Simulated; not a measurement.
# Al2Ca2Sb2, ωPBEh: a self-consistent calculation at fixed positions

Program: an electronic-structure code (development build), plane waves with its own PAW datasets. The cell is a known structure type with other elements put in, then strained and with its atoms displaced. It was generated, and needn't be a real material.

## Input

Lengths are in Å, energies in eV and positions fractional. Keys for the starting density, mixing and convergence are left out.

```yaml
crystal:
  lattice:
    - [2.332101, 4.024123, 0.012198]
    - [-2.342883, 4.030348, 0.019619]
    - [-0.012551, 0.031064, 7.884203]
  atoms:
    - { symbol: Al, position: [0.354047, 0.327515, 0.249802] }
    - { symbol: Al, position: [0.631772, 0.675813, 0.752277] }
    - { symbol: Ca, position: [0.007641, 0.998253, 0.014672] }
    - { symbol: Ca, position: [0.026699, 0.999767, 0.50364] }
    - { symbol: Sb, position: [0.331475, 0.308378, 0.690108] }
    - { symbol: Sb, position: [0.676909, 0.67154, 0.244866] }
kpoints:
  mp_grid: { grid: [3, 3, 1], shift: [0, 0, 0] }
magnetization:
  spin_polarized: false
scf:
  occupations: { method: fermi_dirac }
hamiltonian:
  pseudopotentials: { kind: paw }
  xc: wpbeh
basis:
  ecutwfc: 420
```

## Result

The hybrid ran on the mesh above. Its free energy and density were then corrected to a 5×5×3 mesh, by adding the change that a PBE run showed between the two meshes.

- Free energy: -17685.8926 eV per cell, -2947.6488 eV per atom (its zero depends on the PAW datasets)
- Valence electrons: 56
- k-points at the start of the run: 5
- Spin: not polarised

Electrons near each atom are the smooth valence density's integral over a sphere (radii in Å: Al 1.40, Ca 1.40, Sb 1.40). The spheres may overlap, only waves up to 11 Å⁻¹ are summed, and the values aren't ionic charges.

| Atom | Electrons |
|---|---|
| Al 1 | 2.09 |
| Al 2 | 2.04 |
| Ca 3 | 8.41 |
| Ca 4 | 8.52 |
| Sb 5 | 13.26 |
| Sb 6 | 13.26 |

Long-wave Fourier components of the smooth valence density, as its integral over the cell times exp(-iG·r), in electrons:

| h k l | d, Å | Re | Im |
|---|---|---|---|
| 0 0 1 | 7.884 | -4.59 | -1.58 |
| 0 1 0 | 4.048 | 3.57 | -0.47 |
| 1 0 0 | 4.039 | 1.84 | -1.30 |
| 1 1 0 | 4.027 | -0.62 | -1.95 |
| 0 0 2 | 3.942 | -7.35 | -9.61 |
| 0 1 1 | 3.611 | 17.3 | 4.85 |
| 1 1 1 | 3.598 | -11.6 | -2.87 |
| 1 0 1 | 3.596 | 17.7 | 3.68 |
| 1 0 -1 | 3.593 | -14.3 | 5.00 |
| 0 1 -1 | 3.591 | -15.1 | 2.84 |
| 1 1 -1 | 3.575 | 16.0 | -1.77 |
| 0 1 2 | 2.834 | 12.0 | -0.53 |
| 1 1 2 | 2.828 | 23.4 | 3.81 |
| 1 0 2 | 2.823 | 12.9 | -1.44 |

This state isn't known to be the ground state.
